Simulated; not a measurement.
# NH3, PBE: a self-consistent calculation at fixed positions

Program: an electronic-structure code (development build), plane waves with its own PAW datasets. The system is an isolated atom, molecule or cluster in a periodic box.

## Input

Lengths are in Å, energies in eV and positions fractional. Keys for the starting density, mixing and convergence are left out.

```yaml
crystal:
  lattice:
    - [9.673574, 0.0, 0.0]
    - [0.0, 10.493717, 0.0]
    - [0.0, 0.0, 10.652779]
  atoms:
    - { symbol: "N", position: [0.534825444, 0.52592868, 0.495894719] }
    - { symbol: H, position: [0.505120892, 0.428818577, 0.482414839] }
    - { symbol: H, position: [0.493541156, 0.550554892, 0.577584334] }
    - { symbol: H, position: [0.465174556, 0.571181423, 0.422415666] }
kpoints:
  mp_grid: { grid: [1, 1, 1], shift: [0.0, 0.0, 0.0] }
magnetization:
  spin_polarized: false
scf:
  occupations: { method: fermi_dirac }
  lower_state_search: "off"
hamiltonian:
  pseudopotentials: { kind: paw }
  xc: pbe
basis:
  ecutwfc: 420
```

## Result

- Free energy: -432.3576 eV per cell, -108.0894 eV per atom (its zero depends on the PAW datasets)
- Energy extrapolated to zero smearing: -432.3576 eV per cell
- Valence electrons: 8
- k-points at the start of the run: 1
- Spin: not polarised

Electrons near each atom are the smooth valence density's integral over a sphere (radii in Å: N 1.02, H 0.66). The spheres may overlap, only waves up to 11 Å⁻¹ are summed, and the values aren't ionic charges.

| Atom | Electrons |
|---|---|
| N 1 | 5.29 |
| H 2 | 0.88 |
| H 3 | 1.01 |
| H 4 | 0.78 |

Long-wave Fourier components of the smooth valence density, as its integral over the cell times exp(-iG·r), in electrons:

| h k l | d, Å | Re | Im |
|---|---|---|---|
| 0 0 1 | 10.653 | -7.53 | -0.24 |
| 0 1 0 | 10.494 | -7.45 | 1.12 |
| 1 0 0 | 9.674 | -7.45 | 1.01 |
| 0 1 1 | 7.476 | 7.06 | -0.82 |
| 0 1 -1 | 7.476 | 6.99 | -1.23 |
| 1 0 1 | 7.162 | 7.00 | -0.78 |
| 1 0 -1 | 7.162 | 7.03 | -1.21 |
| 1 1 0 | 7.112 | 6.82 | -2.00 |
| 1 -1 0 | 7.112 | 7.05 | 0.07 |
| 1 1 1 | 5.915 | -6.45 | 1.69 |
| 1 1 -1 | 5.915 | -6.41 | 2.09 |
| 1 -1 1 | 5.915 | -6.62 | -0.16 |
| 1 -1 -1 | 5.915 | -6.71 | 0.17 |
| 0 0 2 | 5.326 | 6.32 | 0.42 |

This state isn't known to be the ground state.
